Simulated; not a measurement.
# Sr2Mg2F8, PBE: a self-consistent calculation at fixed positions

Program: an electronic-structure code (development build), plane waves with its own PAW datasets. The cell is a slab in vacuum. It was generated, and needn't be a real material.

## Input

Lengths are in Å, energies in eV and positions fractional. Keys for the starting density, mixing and convergence are left out.

```yaml
crystal:
  lattice:
    - [6.667603, 0.0, 0.0]
    - [0.998677, 7.202073, 0.0]
    - [0.0, 0.0, 15.269776]
  atoms:
    - { symbol: Sr, position: [0.673998, 0.225543, 0.189859] }
    - { symbol: Sr, position: [0.423564, 0.674916, 0.02217] }
    - { symbol: Mg, position: [0.161688, 0.090905, 0.160518] }
    - { symbol: Mg, position: [0.871309, 0.819592, 0.024386] }
    - { symbol: F, position: [0.6453, 0.306318, 0.027049] }
    - { symbol: F, position: [0.081361, 0.64679, 0.064712] }
    - { symbol: F, position: [0.298508, 0.862474, 0.170775] }
    - { symbol: F, position: [0.944702, 0.034899, 0.081091] }
    - { symbol: F, position: [0.98044, 0.333597, 0.144376] }
    - { symbol: F, position: [0.452508, 0.528891, 0.164599] }
    - { symbol: F, position: [0.291632, 0.14425, 0.054618] }
    - { symbol: F, position: [0.700602, 0.774158, 0.122561] }
kpoints:
  mp_grid: { grid: [3, 3, 1], shift: [0.0, 0.0, 0.0] }
magnetization:
  spin_polarized: false
scf:
  occupations: { method: fermi_dirac }
  lower_state_search: "off"
hamiltonian:
  pseudopotentials: { kind: paw }
  xc: pbe
basis:
  ecutwfc: 420
```

## Result

- Free energy: -17412.6829 eV per cell, -1451.0569 eV per atom (its zero depends on the PAW datasets)
- Energy extrapolated to zero smearing: -17412.6757 eV per cell
- Valence electrons: 96
- k-points at the start of the run: 5
- Spin: not polarised

Electrons near each atom are the smooth valence density's integral over a sphere (radii in Å: Sr 1.40, Mg 1.40, F 0.96). The spheres may overlap, only waves up to 11 Å⁻¹ are summed, and the values aren't ionic charges.

| Atom | Electrons |
|---|---|
| Sr 1 | 7.97 |
| Sr 2 | 7.97 |
| Mg 3 | 10.02 |
| Mg 4 | 9.62 |
| F 5 | 6.62 |
| F 6 | 6.69 |
| F 7 | 6.71 |
| F 8 | 6.74 |
| F 9 | 6.67 |
| F 10 | 6.65 |
| F 11 | 6.68 |
| F 12 | 6.67 |

Long-wave Fourier components of the smooth valence density, as the integral over the cell of the density times exp(-iG·r), in electrons:

| h k l | d, Å | Re | Im |
|---|---|---|---|
| 0 0 1 | 15.270 | 70.2 | -52.4 |
| 0 0 2 | 7.635 | 18.6 | -62.7 |
| 0 1 0 | 7.202 | 8.21 | 1.64 |
| 1 0 0 | 6.604 | 2.53 | -1.39 |
| 0 1 1 | 6.514 | 1.08 | -0.53 |
| 0 1 -1 | 6.514 | 9.79 | 11.4 |
| 1 0 1 | 6.062 | 0.60 | -0.87 |
| 1 0 -1 | 6.062 | 7.16 | 1.48 |
| 1 1 0 | 5.239 | 15.4 | -5.89 |
| 0 1 2 | 5.239 | -1.38 | 3.65 |
| 0 1 -2 | 5.239 | 1.05 | 18.5 |
| 0 0 3 | 5.090 | -12.8 | -34.1 |
| 1 0 2 | 4.995 | 0.68 | -1.52 |
| 1 0 -2 | 4.995 | 8.21 | 10.3 |

This state isn't known to be the ground state.
